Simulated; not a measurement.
# Cu2Ge2Gd, PBE: a self-consistent calculation at fixed positions

Program: an electronic-structure code (development build), plane waves with its own PAW datasets. The cell is a known structure type with other elements put in, then strained and with its atoms displaced. It was generated, and needn't be a real material.

## Input

Lengths are in Å, energies in eV and positions fractional. Keys for the starting density, mixing and convergence are left out.

```yaml
crystal:
  lattice:
    - [-0.002638, 3.946072, 0.002511]
    - [3.942495, -0.002638, -0.002671]
    - [1.973332, 1.968518, -5.026109]
  atoms:
    - { symbol: Cu, position: [0.766826, 0.28786, 0.535183] }
    - { symbol: Cu, position: [0.258181, 0.719903, 0.482516] }
    - { symbol: Ge, position: [0.362905, 0.344872, 0.228376] }
    - { symbol: Ge, position: [0.617899, 0.709318, 0.718799] }
    - { symbol: Gd, position: [0.009246, 0.027578, 0.008432] }
kpoints:
  mp_grid: { grid: [5, 5, 4], shift: [0.5, 0.0, 0.0] }
magnetization:
  spin_polarized: false
scf:
  occupations: { method: fermi_dirac }
  lower_state_search: "off"
hamiltonian:
  pseudopotentials: { kind: paw }
  xc: pbe
basis:
  ecutwfc: 420
```

## Result

- Free energy: -31166.9396 eV per cell, -6233.3879 eV per atom (its zero depends on the PAW datasets)
- Energy extrapolated to zero smearing: -31166.5270 eV per cell
- Valence electrons: 84
- k-points at the start of the run: 51
- Spin: not polarised

Electrons near each atom are the smooth valence density's integral over a sphere (radii in Å: Cu 1.40, Ge 1.40, Gd 1.40). The spheres may overlap, only waves up to 11 Å⁻¹ are summed, and the values aren't ionic charges.

| Atom | Electrons |
|---|---|
| Cu 1 | 19.14 |
| Cu 2 | 19.03 |
| Ge 3 | 13.28 |
| Ge 4 | 13.54 |
| Gd 5 | 15.96 |

Long-wave Fourier components of the smooth valence density, as its integral over the cell times exp(-iG·r), in electrons:

| h k l | d, Å | Re | Im |
|---|---|---|---|
| 0 0 1 | 5.026 | -20.0 | 0.99 |
| 1 0 0 | 3.675 | -1.85 | -1.70 |
| 0 1 1 | 3.672 | 4.28 | -3.62 |
| 1 0 1 | 3.672 | -8.42 | -3.94 |
| 0 1 0 | 3.669 | -3.35 | -0.47 |
| 1 -1 0 | 2.791 | -0.89 | 6.64 |
| 1 1 1 | 2.787 | 1.29 | 2.31 |
| 1 0 -1 | 2.556 | 25.6 | -1.49 |
| 0 1 2 | 2.555 | 2.93 | 0.70 |
| 1 0 2 | 2.553 | 30.1 | 1.68 |
| 0 1 -1 | 2.551 | 25.5 | -6.40 |
| 0 0 2 | 2.513 | 17.3 | -9.43 |
| 1 -1 -1 | 2.442 | 38.2 | 1.80 |
| 1 -1 1 | 2.438 | 28.7 | -4.75 |

This state isn't known to be the ground state.
